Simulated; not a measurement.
# Ti2O4H4, r2SCAN: a self-consistent calculation at fixed positions

Program: an electronic-structure code (development build), plane waves with its own PAW datasets. The cell is a known structure type with other elements put in, at an estimated volume. It was generated, and needn't be a real material.

## Input

Lengths are in Å, energies in eV and positions fractional. Keys for the starting density, mixing and convergence are left out.

```yaml
crystal:
  lattice:
    - [1.55356195, 2.69085786, 0.0]
    - [-3.10713286, 0.0, 0.0]
    - [0.0, 0.0, 9.41119778]
  atoms:
    - { symbol: Ti, position: [0.0, 0.0, 0.0], spin: 1.0 }
    - { symbol: Ti, position: [0.0, 0.0, 0.5], spin: -1.0 }
    - { symbol: O, position: [0.66667, 0.33334, 0.11015] }
    - { symbol: O, position: [0.66667, 0.33334, 0.61015] }
    - { symbol: O, position: [0.33333, 0.66666, 0.38985] }
    - { symbol: O, position: [0.33333, 0.66666, 0.88985] }
    - { symbol: H, position: [0.66667, 0.33334, 0.2065] }
    - { symbol: H, position: [0.66667, 0.33334, 0.7065] }
    - { symbol: H, position: [0.33333, 0.66666, 0.2935] }
    - { symbol: H, position: [0.33333, 0.66666, 0.7935] }
kpoints:
  mp_grid: { grid: [7, 7, 2], shift: [0.0, 0.0, 0.5] }
magnetization:
  spin_polarized: true
scf:
  occupations: { method: fermi_dirac }
hamiltonian:
  pseudopotentials: { kind: paw }
  xc: r2scan
basis:
  ecutwfc: 500
```

## Result

- Free energy: -7350.8872 eV per cell, -735.0887 eV per atom (its zero depends on the PAW datasets)
- Energy extrapolated to zero smearing: -7350.8390 eV per cell
- Valence electrons: 52
- k-points at the start of the run: 12
- Spin: collinear
- Total spin moment of the cell: about 0.0 μB

Electrons near each atom are the smooth valence density's integral over a sphere (radii in Å: Ti 1.40, O 0.95, H 0.66). The spheres may overlap, only waves up to 11 Å⁻¹ are summed, and the values aren't ionic charges. The spin moments are the program's own, from other spheres that don't overlap.

| Atom | Electrons | Spin moment, μB |
|---|---|---|
| Ti 1 | 11.56 | 1.23 |
| Ti 2 | 11.56 | -1.23 |
| O 3 | 6.04 | 0.01 |
| O 4 | 6.04 | -0.01 |
| O 5 | 6.04 | -0.01 |
| O 6 | 6.04 | 0.01 |
| H 7 | 1.24 | 0.01 |
| H 8 | 1.24 | -0.01 |
| H 9 | 1.24 | -0.01 |
| H 10 | 1.24 | 0.01 |

Long-wave Fourier components of the smooth valence density, as its integral over the cell times exp(-iG·r), in electrons:

| h k l | d, Å | Re | Im |
|---|---|---|---|
| 0 0 2 | 4.706 | 20.6 | 0.00 |
| 1 0 0 | 2.691 | 4.33 | 0.00 |
| 0 1 0 | 2.691 | 4.33 | 0.00 |
| 1 -1 0 | 2.691 | 4.33 | 0.00 |
| 0 0 4 | 2.353 | -1.69 | 0.00 |
| 1 0 2 | 2.336 | 24.6 | 0.00 |
| 1 0 -2 | 2.336 | -2.20 | 0.00 |
| 0 1 2 | 2.336 | -2.20 | 0.00 |
| 0 1 -2 | 2.336 | 24.6 | 0.00 |
| 1 -1 2 | 2.336 | -2.20 | 0.00 |
| 1 -1 -2 | 2.336 | 24.6 | 0.00 |
| 1 0 4 | 1.771 | 15.0 | 0.00 |
| 1 0 -4 | 1.771 | 10.5 | 0.00 |
| 0 1 4 | 1.771 | 10.5 | 0.00 |

This state isn't known to be the ground state.
